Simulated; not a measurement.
# Ge2GaLi4, r2SCAN: a self-consistent calculation at fixed positions

Program: an electronic-structure code (development build), plane waves with its own PAW datasets. The cell is a known structure type with other elements put in, at an estimated volume. It was generated, and needn't be a real material.

## Input

Lengths are in Å, energies in eV and positions fractional. Keys for the starting density, mixing and convergence are left out.

```yaml
crystal:
  lattice:
    - [4.601974, 0.0, 0.0]
    - [-2.300987, 3.985434, 0.0]
    - [-2.300987, 1.328478, 6.300536]
  atoms:
    - { symbol: Ge, position: [0.40695, 0.59305, 0.22085] }
    - { symbol: Ge, position: [0.26645, 0.73355, 0.79935] }
    - { symbol: Ga, position: [0.1244, 0.8756, 0.3732] }
    - { symbol: Li, position: [0.836, 0.164, 0.508] }
    - { symbol: Li, position: [0.7006, 0.2994, 0.1018] }
    - { symbol: Li, position: [0.9967, 0.0033, 0.9901] }
    - { symbol: Li, position: [0.541, 0.459, 0.623] }
kpoints:
  mp_grid: { grid: [5, 5, 3], shift: [0.0, 0.0, 0.0] }
magnetization:
  spin_polarized: false
scf:
  occupations: { method: fermi_dirac, width: 0.1147 }
  lower_state_search: "off"
hamiltonian:
  pseudopotentials: { kind: paw }
  xc: r2scan
basis:
  ecutwfc: 500
```

## Result

- Free energy: -13218.0014 eV per cell, -1888.2859 eV per atom (its zero depends on the PAW datasets)
- Energy extrapolated to zero smearing: -13217.9418 eV per cell
- Valence electrons: 53
- k-points at the start of the run: 24
- Spin: not polarised

Electrons near each atom are the smooth valence density's integral over a sphere (radii in Å: Ge 1.40, Ga 1.40, Li 1.40). The spheres may overlap, only waves up to 11 Å⁻¹ are summed, and the values aren't ionic charges.

| Atom | Electrons |
|---|---|
| Ge 1 | 12.86 |
| Ge 2 | 12.78 |
| Ga 3 | 11.97 |
| Li 4 | 2.67 |
| Li 5 | 2.71 |
| Li 6 | 2.69 |
| Li 7 | 2.69 |

Long-wave Fourier components of the smooth valence density, as its integral over the cell times exp(-iG·r), in electrons:

| h k l | d, Å | Re | Im |
|---|---|---|---|
| 0 0 1 | 6.301 | -1.82 | -8.18 |
| 0 1 0 | 3.900 | -2.52 | 20.0 |
| 1 0 0 | 3.900 | -2.52 | -20.0 |
| 1 -1 -1 | 3.900 | -2.53 | 20.0 |
| 0 1 1 | 3.672 | -5.02 | 1.73 |
| 1 0 -1 | 3.672 | -5.02 | -1.73 |
| 1 -1 0 | 3.672 | -5.01 | 1.73 |
| 0 0 2 | 3.150 | -13.5 | 8.00 |
| 0 1 -1 | 3.046 | -4.60 | -1.74 |
| 1 0 1 | 3.046 | -4.60 | 1.74 |
| 1 -1 -2 | 3.046 | -4.60 | -1.75 |
| 0 1 2 | 2.743 | -1.54 | -3.64 |
| 1 0 -2 | 2.743 | -1.54 | 3.64 |
| 1 -1 1 | 2.743 | -1.54 | -3.63 |

This state isn't known to be the ground state.
